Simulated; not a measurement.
# DyB2Rh3, PBEsol: a self-consistent calculation at fixed positions

Program: an electronic-structure code (development build), plane waves with its own PAW datasets. The cell is a slab in vacuum. It was generated, and needn't be a real material.

## Input

Lengths are in Å, energies in eV and positions fractional. Keys for the starting density, mixing and convergence are left out.

```yaml
crystal:
  lattice:
    - [5.587803, 0.0, 0.0]
    - [-0.01173, 2.999627, 0.0]
    - [0.0, 0.0, 15.403932]
  atoms:
    - { symbol: Dy, position: [0.081019, 0.006095, 0.050302], spin: 5.0 }
    - { symbol: B, position: [0.080085, 0.95646, 0.256671] }
    - { symbol: B, position: [0.587848, 0.973714, 0.153283] }
    - { symbol: Rh, position: [0.350335, 0.456805, 0.203051], spin: 1.0 }
    - { symbol: Rh, position: [0.570302, 0.533495, 0.050211], spin: 1.0 }
    - { symbol: Rh, position: [0.833176, 0.442942, 0.203892], spin: 1.0 }
kpoints:
  mp_grid: { grid: [3, 6, 1], shift: [0.5, 0.0, 0.0] }
magnetization:
  spin_polarized: true
scf:
  occupations: { method: fermi_dirac }
hamiltonian:
  pseudopotentials: { kind: paw }
  xc: pbesol
basis:
  ecutwfc: 420
```

## Result

- Free energy: -29816.6814 eV per cell, -4969.4469 eV per atom (its zero depends on the PAW datasets)
- Energy extrapolated to zero smearing: -29816.5540 eV per cell
- Valence electrons: 77
- k-points at the start of the run: 10
- Spin: collinear
- Total spin moment of the cell: about 4.7 μB

Electrons near each atom are the smooth valence density's integral over a sphere (radii in Å: Dy 1.40, B 1.15, Rh 1.40). The spheres may overlap, only waves up to 11 Å⁻¹ are summed, and the values aren't ionic charges. The spin moments are the program's own, from other spheres that don't overlap.

| Atom | Electrons | Spin moment, μB |
|---|---|---|
| Dy 1 | 17.85 | 4.65 |
| B 2 | 2.52 | 0.00 |
| B 3 | 3.12 | 0.00 |
| Rh 4 | 16.46 | 0.00 |
| Rh 5 | 16.30 | 0.00 |
| Rh 6 | 16.49 | 0.00 |

Long-wave Fourier components of the smooth valence density, as its integral over the cell times exp(-iG·r), in electrons:

| h k l | d, Å | Re | Im |
|---|---|---|---|
| 0 0 1 | 15.404 | 45.5 | -48.5 |
| 0 0 2 | 7.702 | -2.35 | -39.8 |
| 1 0 0 | 5.588 | 0.06 | -0.93 |
| 1 0 1 | 5.253 | -0.19 | -0.53 |
| 1 0 -1 | 5.253 | -0.42 | -1.27 |
| 0 0 3 | 5.135 | -6.00 | -5.30 |
| 1 0 2 | 4.523 | 1.14 | 0.02 |
| 1 0 -2 | 4.523 | 0.56 | -3.19 |
| 0 0 4 | 3.851 | 18.4 | -2.00 |
| 1 0 3 | 3.781 | 2.27 | -2.30 |
| 1 0 -3 | 3.781 | 4.20 | -2.48 |
| 1 0 4 | 3.171 | -0.36 | -4.47 |
| 1 0 -4 | 3.171 | 4.87 | 1.92 |
| 0 0 5 | 3.081 | 21.3 | -26.2 |

This state isn't known to be the ground state. An open f shell has many self-consistent states, and a run often ends in a higher one.
